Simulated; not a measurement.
# Sr8Pb4, BLYP with spin-orbit coupling: a self-consistent calculation at fixed positions

Program: an electronic-structure code (development build), plane waves with its own PAW datasets. The cell is a known structure type with other elements put in, at an estimated volume. It was generated, and needn't be a real material.

## Input

Lengths are in Å, energies in eV and positions fractional. Keys for the starting density, mixing and convergence are left out.

```yaml
crystal:
  lattice:
    - [7.765795, 0.0, 0.0]
    - [0.0, 5.3285, 0.0]
    - [0.0, 0.0, 9.897195]
  atoms:
    - { symbol: Sr, position: [0.845, 0.25, 0.074] }
    - { symbol: Sr, position: [0.655, 0.75, 0.574] }
    - { symbol: Sr, position: [0.345, 0.25, 0.426] }
    - { symbol: Sr, position: [0.155, 0.75, 0.926] }
    - { symbol: Sr, position: [0.978, 0.25, 0.676] }
    - { symbol: Sr, position: [0.522, 0.75, 0.176] }
    - { symbol: Sr, position: [0.478, 0.25, 0.824] }
    - { symbol: Sr, position: [0.022, 0.75, 0.324] }
    - { symbol: Pb, position: [0.245, 0.25, 0.107] }
    - { symbol: Pb, position: [0.255, 0.75, 0.607] }
    - { symbol: Pb, position: [0.745, 0.25, 0.393] }
    - { symbol: Pb, position: [0.755, 0.75, 0.893] }
kpoints:
  mp_grid: { grid: [3, 4, 2], shift: [0.0, 0.0, 0.0] }
magnetization:
  noncollinear: true
  spin_orbit: true
scf:
  occupations: { method: gaussian, width: 0.2126 }
hamiltonian:
  pseudopotentials: { kind: paw_fr }
  xc: blyp
basis:
  ecutwfc: 420
```

## Result

- Free energy: -76359.5240 eV per cell, -6363.2937 eV per atom (its zero depends on the PAW datasets)
- Energy extrapolated to zero smearing: -76359.5114 eV per cell
- Valence electrons: 136
- k-points at the start of the run: 12
- Spin: spinor wavefunctions, with every site's spin moment under 0.01 μB

Electrons near each atom are the smooth valence density's integral over a sphere (radii in Å: Sr 1.40, Pb 1.40). The spheres may overlap, only waves up to 11 Å⁻¹ are summed, and the values aren't ionic charges.

| Atom | Electrons |
|---|---|
| Sr 1 | 8.12 |
| Sr 2 | 8.12 |
| Sr 3 | 8.12 |
| Sr 4 | 8.12 |
| Sr 5 | 8.04 |
| Sr 6 | 8.04 |
| Sr 7 | 8.04 |
| Sr 8 | 8.04 |
| Pb 9 | 12.32 |
| Pb 10 | 12.32 |
| Pb 11 | 12.32 |
| Pb 12 | 12.32 |

Long-wave Fourier components of the smooth valence density, as its integral over the cell times exp(-iG·r), in electrons:

| h k l | d, Å | Re | Im |
|---|---|---|---|
| 1 0 1 | 6.110 | 3.07 | 0.00 |
| 1 0 -1 | 6.110 | 3.07 | 0.00 |
| 0 0 2 | 4.949 | 10.1 | 0.00 |
| 0 1 1 | 4.692 | -14.8 | 0.00 |
| 0 1 -1 | 4.692 | 14.8 | 0.00 |
| 1 0 2 | 4.173 | -19.8 | 0.00 |
| 1 0 -2 | 4.173 | 19.8 | 0.00 |
| 1 1 1 | 4.016 | -14.1 | 0.00 |
| 1 1 -1 | 4.016 | -14.1 | 0.00 |
| 1 -1 1 | 4.016 | 14.1 | 0.00 |
| 1 -1 -1 | 4.016 | 14.1 | 0.00 |
| 2 0 0 | 3.883 | -24.0 | 0.00 |
| 2 0 1 | 3.615 | 2.45 | 0.00 |
| 2 0 -1 | 3.615 | -2.45 | 0.00 |

This state isn't known to be the ground state.
